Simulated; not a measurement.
# Na2O8V2Ca2, a composed functional: a self-consistent calculation at fixed positions

Program: an electronic-structure code (development build), plane waves with its own PAW datasets. The cell is strained, with displaced atoms. It was generated, and needn't be a real material.

## Input

Lengths are in Å, energies in eV and positions fractional. Keys for the starting density, mixing and convergence are left out.

```yaml
crystal:
  lattice:
    - [2.97691453, 4.72010987, 0.02089306]
    - [3.08069334, -4.78581963, -0.03179413]
    - [0.01325243, -0.04055576, -7.24160442]
  atoms:
    - { symbol: Na, position: [0.49713465, 0.49711095, 0.00516027] }
    - { symbol: Na, position: [0.49419298, 0.50358652, 0.50349783] }
    - { symbol: O, position: [0.24668045, 0.74892742, 0.44434069] }
    - { symbol: O, position: [0.74314502, 0.2435831, 0.94208211] }
    - { symbol: O, position: [0.74909851, 0.24502381, 0.5545545] }
    - { symbol: O, position: [0.24742459, 0.75151248, 0.06042905] }
    - { symbol: O, position: [0.7113149, 0.81917406, 0.75447273] }
    - { symbol: O, position: [0.29441116, 0.18163165, 0.2472943] }
    - { symbol: O, position: [0.81189984, 0.71147829, 0.25319637] }
    - { symbol: O, position: [0.17545967, 0.28800288, 0.7552456] }
    - { symbol: V, position: [0.85591556, 0.16200782, 0.75013022] }
    - { symbol: V, position: [0.15902478, 0.8512439, 0.2471401] }
    - { symbol: Ca, position: [0.17079895, 0.83693035, 0.75123915] }
    - { symbol: Ca, position: [0.83107952, 0.17321005, 0.2514142] }
kpoints:
  mp_grid: { grid: [4, 4, 3], shift: [0.5, 0.5, 0.0] }
magnetization:
  spin_polarized: false
scf:
  occupations: { method: fermi_dirac }
  lower_state_search: "off"
hamiltonian:
  pseudopotentials: { kind: paw }
  xc:
    exchange: { pbe: { weight: 1.0, kappa: 0.709, mu: 0.1943 } }
    correlation: lda
basis:
  ecutwfc: 420
```

## Result

- Free energy: -17106.3759 eV per cell, -1221.8840 eV per atom (its zero depends on the PAW datasets)
- Energy extrapolated to zero smearing: -17106.3759 eV per cell
- Valence electrons: 112
- k-points at the start of the run: 24
- Spin: not polarised

Electrons near each atom are the smooth valence density's integral over a sphere (radii in Å: Na 1.40, O 0.95, V 1.40, Ca 1.40). The spheres may overlap, only waves up to 11 Å⁻¹ are summed, and the values aren't ionic charges.

| Atom | Electrons |
|---|---|
| Na 1 | 8.33 |
| Na 2 | 8.31 |
| O 3 | 5.75 |
| O 4 | 5.76 |
| O 5 | 5.76 |
| O 6 | 5.80 |
| O 7 | 5.68 |
| O 8 | 5.73 |
| O 9 | 5.68 |
| O 10 | 5.81 |
| V 11 | 15.38 |
| V 12 | 15.21 |
| Ca 13 | 8.37 |
| Ca 14 | 8.38 |

Long-wave Fourier components of the smooth valence density, as its integral over the cell times exp(-iG·r), in electrons:

| h k l | d, Å | Re | Im |
|---|---|---|---|
| 0 0 1 | 7.241 | 0.43 | -0.23 |
| 0 1 0 | 5.159 | 6.23 | -0.66 |
| 1 0 0 | 5.058 | 5.64 | -0.70 |
| 1 -1 0 | 4.752 | -4.51 | 0.39 |
| 0 1 1 | 4.219 | 12.6 | -0.35 |
| 0 1 -1 | 4.184 | -12.0 | -0.30 |
| 1 0 -1 | 4.152 | 11.8 | -1.41 |
| 1 0 1 | 4.141 | -12.0 | 0.86 |
| 1 -1 -1 | 3.993 | 20.2 | -0.94 |
| 1 -1 1 | 3.953 | -19.5 | -0.41 |
| 0 0 2 | 3.621 | -21.7 | -0.28 |
| 1 1 0 | 3.028 | 41.5 | -1.03 |
| 0 1 2 | 2.976 | -29.0 | 1.03 |
| 0 1 -2 | 2.951 | -29.6 | -0.10 |

This state isn't known to be the ground state.
